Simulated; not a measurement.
# VTiO2, PBE: a self-consistent calculation at fixed positions

Program: an electronic-structure code (development build), plane waves with its own PAW datasets. The cell is a known structure type with other elements put in, at an estimated volume. It was generated, and needn't be a real material.

## Input

Lengths are in Å, energies in eV and positions fractional. Keys for the starting density, mixing and convergence are left out.

```yaml
crystal:
  lattice:
    - [0.8006446, -3.04861112, 0.0]
    - [0.0, 1.62943778, -2.69815351]
    - [5.40380306, 3.04861112, 0.0]
  atoms:
    - { symbol: V, position: [0.0, 0.0, 0.0], spin: 2, spin_axis: [1.0, 0.0, 0.0] }
    - { symbol: Ti, position: [0.5, 0.5, 0.5], spin: 1, spin_axis: [1.0, 0.0, 0.0] }
    - { symbol: O, position: [0.11111, 0.88889, 0.33333] }
    - { symbol: O, position: [0.88889, 0.11111, 0.66667] }
kpoints:
  mp_grid: { grid: [7, 7, 3], shift: [0.0, 0.0, 0.0] }
magnetization:
  noncollinear: true
  spin_orbit: false
  spin_spiral: { q: [0.5, 0.0, 0.0] }
scf:
  occupations: { method: fermi_dirac, width: 0.0287 }
hamiltonian:
  pseudopotentials: { kind: paw }
  xc: pbe
basis:
  ecutwfc: 420
```

## Result

- Free energy: -6549.9658 eV per cell, -1637.4915 eV per atom (its zero depends on the PAW datasets)
- Energy extrapolated to zero smearing: -6549.9602 eV per cell
- Valence electrons: 37
- k-points at the start of the run: 74
- Spin: spinor wavefunctions

Electrons near each atom are the smooth valence density's integral over a sphere (radii in Å: V 1.40, Ti 1.40, O 0.95). The spheres may overlap, only waves up to 11 Å⁻¹ are summed, and the values aren't ionic charges. The spin moments are the program's own, under a smooth weight round each atom that overlaps its neighbours', so an atom can show some of a neighbour's spin and they needn't add up to the total. Each is in the spiral's frame at its atom.

| Atom | Electrons | Spin moment (x, y, z), μB |
|---|---|---|
| V 1 | 12.16 | 1.91, 0.00, 0.00 |
| Ti 2 | 11.35 | 0.01, 0.00, 0.00 |
| O 3 | 5.75 | 0.08, -0.03, 0.00 |
| O 4 | 5.75 | 0.08, 0.03, 0.00 |

Long-wave Fourier components of the smooth valence density, as its integral over the cell times exp(-iG·r), in electrons:

| h k l | d, Å | Re | Im |
|---|---|---|---|
| 0 0 1 | 5.932 | -4.40 | 0.00 |
| 0 0 2 | 2.966 | 11.1 | 0.00 |
| 0 1 0 | 2.698 | 7.37 | 0.00 |
| 1 0 0 | 2.698 | 7.34 | 0.00 |
| 1 -1 -1 | 2.698 | 7.38 | 0.00 |
| 0 1 1 | 2.610 | 15.3 | 0.00 |
| 1 0 -1 | 2.610 | 15.3 | 0.00 |
| 1 -1 0 | 2.610 | 15.3 | 0.00 |
| 0 1 -1 | 2.327 | 5.64 | 0.00 |
| 1 0 1 | 2.327 | 5.61 | 0.00 |
| 1 -1 -2 | 2.327 | 5.64 | 0.00 |
| 1 0 -2 | 2.166 | -5.37 | 0.00 |
| 0 1 2 | 2.166 | -5.35 | 0.00 |
| 1 -1 1 | 2.166 | -5.35 | 0.00 |

This state isn't known to be the ground state.
